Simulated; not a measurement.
# Cl4S4Cr6, r2SCAN: a self-consistent calculation at fixed positions

Program: an electronic-structure code (development build), plane waves with its own PAW datasets. The cell is a known structure type with other elements put in, at an estimated volume. It was generated, and needn't be a real material.

## Input

Lengths are in Å, energies in eV and positions fractional. Keys for the starting density, mixing and convergence are left out.

```yaml
crystal:
  lattice:
    - [-4.051785, 4.051785, 4.051785]
    - [4.051785, -4.051785, 4.051785]
    - [4.051785, 4.051785, -4.051785]
  atoms:
    - { symbol: Cl, position: [0.044, 0.044, 0.044] }
    - { symbol: Cl, position: [0.5, 0.0, 0.456] }
    - { symbol: Cl, position: [0.456, 0.5, 0.0] }
    - { symbol: Cl, position: [0.0, 0.456, 0.5] }
    - { symbol: S, position: [0.536, 0.536, 0.536] }
    - { symbol: S, position: [0.5, 0.0, 0.964] }
    - { symbol: S, position: [0.964, 0.5, 0.0] }
    - { symbol: S, position: [0.0, 0.964, 0.5] }
    - { symbol: Cr, position: [0.25, 0.548, 0.298] }
    - { symbol: Cr, position: [0.75, 0.952, 0.202] }
    - { symbol: Cr, position: [0.298, 0.25, 0.548] }
    - { symbol: Cr, position: [0.202, 0.75, 0.952] }
    - { symbol: Cr, position: [0.548, 0.298, 0.25] }
    - { symbol: Cr, position: [0.952, 0.202, 0.75] }
kpoints:
  mp_grid: { grid: [3, 3, 3], shift: [0.5, 0.5, 0.5] }
magnetization:
  spin_polarized: false
scf:
  occupations: { method: fermi_dirac }
  lower_state_search: "off"
hamiltonian:
  pseudopotentials: { kind: paw }
  xc: r2scan
basis:
  ecutwfc: 500
```

## Result

- Free energy: -28249.7261 eV per cell, -2017.8376 eV per atom (its zero depends on the PAW datasets)
- Energy extrapolated to zero smearing: -28249.3839 eV per cell
- Valence electrons: 136
- k-points at the start of the run: 4
- Spin: not polarised

Electrons near each atom are the smooth valence density's integral over a sphere (radii in Å: Cl 1.28, S 1.32, Cr 1.40). The spheres may overlap, only waves up to 11 Å⁻¹ are summed, and the values aren't ionic charges.

| Atom | Electrons |
|---|---|
| Cl 1 | 6.21 |
| Cl 2 | 6.21 |
| Cl 3 | 6.21 |
| Cl 4 | 6.21 |
| S 5 | 5.69 |
| S 6 | 5.69 |
| S 7 | 5.69 |
| S 8 | 5.69 |
| Cr 9 | 13.36 |
| Cr 10 | 13.36 |
| Cr 11 | 13.36 |
| Cr 12 | 13.36 |
| Cr 13 | 13.36 |
| Cr 14 | 13.36 |

Long-wave Fourier components of the smooth valence density, as its integral over the cell times exp(-iG·r), in electrons:

| h k l | d, Å | Re | Im |
|---|---|---|---|
| 0 0 1 | 5.730 | 0.00 | -17.0 |
| 0 1 0 | 5.730 | 0.00 | -17.0 |
| 0 1 -1 | 5.730 | 0.00 | 17.0 |
| 1 0 0 | 5.730 | 0.00 | -17.0 |
| 1 0 -1 | 5.730 | 0.00 | -17.0 |
| 1 -1 0 | 5.730 | 0.00 | 17.0 |
| 1 1 -1 | 4.052 | -15.1 | 0.00 |
| 1 -1 1 | 4.052 | -15.1 | 0.00 |
| 1 -1 -1 | 4.052 | -15.1 | 0.00 |
| 0 1 1 | 3.308 | 10.3 | 21.5 |
| 0 1 -2 | 3.308 | 10.3 | 21.5 |
| 0 2 -1 | 3.308 | -10.3 | 21.5 |
| 1 0 1 | 3.308 | 10.3 | 21.5 |
| 1 0 -2 | 3.308 | -10.3 | -21.5 |

This state isn't known to be the ground state.
